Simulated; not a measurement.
# CH4, PBE: a self-consistent calculation at fixed positions

Program: an electronic-structure code (development build), plane waves with its own PAW datasets. The system is an isolated atom, molecule or cluster in a periodic box.

## Input

Lengths are in Å, energies in eV and positions fractional. Keys for the starting density, mixing and convergence are left out.

```yaml
crystal:
  lattice:
    - [9.492165, 0.0, 0.0]
    - [0.0, 9.658244, 0.0]
    - [0.0, 0.0, 9.399487]
  atoms:
    - { symbol: C, position: [0.480319407, 0.497429094, 0.462982582], spin: 1.0 }
    - { symbol: H, position: [0.419788936, 0.587663727, 0.41721927] }
    - { symbol: H, position: [0.418680121, 0.412336273, 0.443594897] }
    - { symbol: H, position: [0.581319879, 0.49173012, 0.431265751] }
    - { symbol: H, position: [0.48013565, 0.521966237, 0.58278073] }
kpoints:
  mp_grid: { grid: [1, 1, 1], shift: [0.0, 0.0, 0.0] }
magnetization:
  spin_polarized: true
scf:
  occupations: { method: fermi_dirac }
hamiltonian:
  pseudopotentials: { kind: paw }
  xc: pbe
basis:
  ecutwfc: 420
total_charge: -1
```

## Result

- Free energy: -316.9534 eV per cell, -63.3907 eV per atom (its zero depends on the PAW datasets)
- Energy extrapolated to zero smearing: -316.8841 eV per cell
- Valence electrons: 9
- k-points at the start of the run: 1
- Spin: collinear, with every site's spin moment under 0.01 μB

Electrons near each atom are the smooth valence density's integral over a sphere (radii in Å: C 1.06, H 0.66). The spheres may overlap, only waves up to 11 Å⁻¹ are summed, and the values aren't ionic charges.

| Atom | Electrons |
|---|---|
| C 1 | 4.67 |
| H 2 | 0.83 |
| H 3 | 0.96 |
| H 4 | 0.98 |
| H 5 | 0.80 |

Long-wave Fourier components of the smooth valence density, as its integral over the cell times exp(-iG·r), in electrons:

| h k l | d, Å | Re | Im |
|---|---|---|---|
| 0 1 0 | 9.658 | -7.33 | 0.02 |
| 1 0 0 | 9.492 | -7.22 | -1.05 |
| 0 0 1 | 9.399 | -7.10 | -1.60 |
| 1 1 0 | 6.770 | 6.69 | 0.85 |
| 1 -1 0 | 6.770 | 6.62 | 0.90 |
| 0 1 1 | 6.736 | 6.51 | 1.44 |
| 0 1 -1 | 6.736 | 6.55 | -1.40 |
| 1 0 1 | 6.679 | 6.21 | 2.31 |
| 1 0 -1 | 6.679 | 6.67 | -0.46 |
| 1 1 1 | 5.493 | -5.76 | -2.06 |
| 1 1 -1 | 5.493 | -6.14 | 0.48 |
| 1 -1 1 | 5.493 | -5.78 | -1.97 |
| 1 -1 -1 | 5.493 | -6.08 | 0.44 |
| 0 2 0 | 4.829 | 5.71 | -0.03 |

This state isn't known to be the ground state.
